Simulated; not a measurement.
# LuI, r2SCAN: a self-consistent calculation at fixed positions

Program: an electronic-structure code (development build), plane waves with its own PAW datasets. The cell is a known structure type with other elements put in, then strained and with its atoms displaced. It was generated, and needn't be a real material.

## Input

Lengths are in Å, energies in eV and positions fractional. Keys for the starting density, mixing and convergence are left out.

```yaml
crystal:
  lattice:
    - [0.043892, 3.14368, 3.205973]
    - [3.212928, -0.100769, 3.350634]
    - [3.116151, 3.191564, -0.003992]
  atoms:
    - { symbol: Lu, position: [0.98123, 0.97587, 0.001788] }
    - { symbol: I, position: [0.532633, 0.467833, 0.485614] }
kpoints:
  mp_grid: { grid: [5, 5, 5], shift: [0.0, 0.0, 0.5] }
magnetization:
  spin_polarized: false
scf:
  occupations: { method: fermi_dirac }
  lower_state_search: "off"
hamiltonian:
  pseudopotentials: { kind: paw }
  xc: r2scan
basis:
  ecutwfc: 500
```

## Result

- Free energy: -22271.8506 eV per cell, -11135.9253 eV per atom (its zero depends on the PAW datasets)
- Energy extrapolated to zero smearing: -22271.8143 eV per cell
- Valence electrons: 42
- k-points at the start of the run: 63
- Spin: not polarised

Electrons near each atom are the smooth valence density's integral over a sphere (radii in Å: Lu 1.40, I 1.40). The spheres may overlap, only waves up to 11 Å⁻¹ are summed, and the values aren't ionic charges.

| Atom | Electrons |
|---|---|
| Lu 1 | 22.76 |
| I 2 | 15.13 |

Long-wave Fourier components of the smooth valence density, as its integral over the cell times exp(-iG·r), in electrons:

| h k l | d, Å | Re | Im |
|---|---|---|---|
| 0 1 0 | 3.839 | 7.33 | 0.49 |
| 0 0 1 | 3.687 | 7.30 | -1.29 |
| 1 1 1 | 3.685 | 6.65 | 3.84 |
| 1 0 0 | 3.619 | 7.31 | 4.62 |
| 1 1 0 | 3.275 | 28.1 | 4.76 |
| 1 0 1 | 3.215 | 28.2 | 0.68 |
| 0 1 1 | 3.140 | 27.4 | 5.46 |
| 0 1 -1 | 2.348 | 22.2 | 3.24 |
| 1 2 1 | 2.317 | 20.7 | 7.96 |
| 1 -1 0 | 2.264 | 21.1 | -3.47 |
| 2 1 1 | 2.244 | 20.5 | 4.28 |
| 1 1 2 | 2.230 | 20.8 | 4.72 |
| 1 0 -1 | 2.219 | 20.8 | -0.36 |
| 1 2 0 | 2.017 | 5.23 | 3.86 |

This state isn't known to be the ground state.
